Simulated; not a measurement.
# ZnCl2, r2SCAN: a self-consistent calculation at fixed positions

Program: an electronic-structure code (development build), plane waves with its own PAW datasets. The cell is a known structure type with other elements put in, at an estimated volume. It was generated, and needn't be a real material.

## Input

Lengths are in Å, energies in eV and positions fractional. Keys for the starting density, mixing and convergence are left out.

```yaml
crystal:
  lattice:
    - [3.730965, 0.0, 0.0]
    - [-1.865482, 3.23111, 0.0]
    - [0.0, -2.15407, 5.942256]
  atoms:
    - { symbol: Zn, position: [0.0, 0.0, 0.0] }
    - { symbol: Cl, position: [0.25, 0.5, 0.75] }
    - { symbol: Cl, position: [0.75, 0.5, 0.25] }
kpoints:
  mp_grid: { grid: [6, 6, 3], shift: [0.0, 0.5, 0.0] }
magnetization:
  spin_polarized: false
scf:
  occupations: { method: fermi_dirac, width: 0.0502 }
  lower_state_search: "off"
hamiltonian:
  pseudopotentials: { kind: paw }
  xc: r2scan
basis:
  ecutwfc: 500
```

## Result

- Free energy: -5496.3973 eV per cell, -1832.1324 eV per atom (its zero depends on the PAW datasets)
- Energy extrapolated to zero smearing: -5496.3973 eV per cell
- Valence electrons: 26
- k-points at the start of the run: 33
- Spin: not polarised

Electrons near each atom are the smooth valence density's integral over a sphere (radii in Å: Zn 1.40, Cl 1.28). The spheres may overlap, only waves up to 11 Å⁻¹ are summed, and the values aren't ionic charges.

| Atom | Electrons |
|---|---|
| Zn 1 | 10.82 |
| Cl 2 | 6.17 |
| Cl 3 | 6.17 |

Long-wave Fourier components of the smooth valence density, as the integral over the cell of the density times exp(-iG·r), in electrons:

| h k l | d, Å | Re | Im |
|---|---|---|---|
| 0 0 1 | 5.942 | 10.6 | 0.00 |
| 1 0 0 | 3.179 | 8.56 | 0.00 |
| 1 -1 0 | 3.179 | 8.56 | 0.00 |
| 0 1 -1 | 3.179 | 8.56 | 0.00 |
| 1 -1 1 | 3.038 | 1.28 | 0.00 |
| 1 0 -1 | 3.038 | 1.28 | 0.00 |
| 0 1 0 | 3.038 | 1.28 | 0.00 |
| 0 0 2 | 2.971 | 1.46 | 0.00 |
| 0 1 -2 | 2.616 | 13.3 | 0.00 |
| 1 0 1 | 2.616 | 13.3 | 0.00 |
| 1 -1 -1 | 2.616 | 13.3 | 0.00 |
| 1 -1 2 | 2.394 | 7.24 | 0.00 |
| 0 1 1 | 2.394 | 7.24 | 0.00 |
| 1 0 -2 | 2.394 | 7.24 | 0.00 |

This state isn't known to be the ground state.
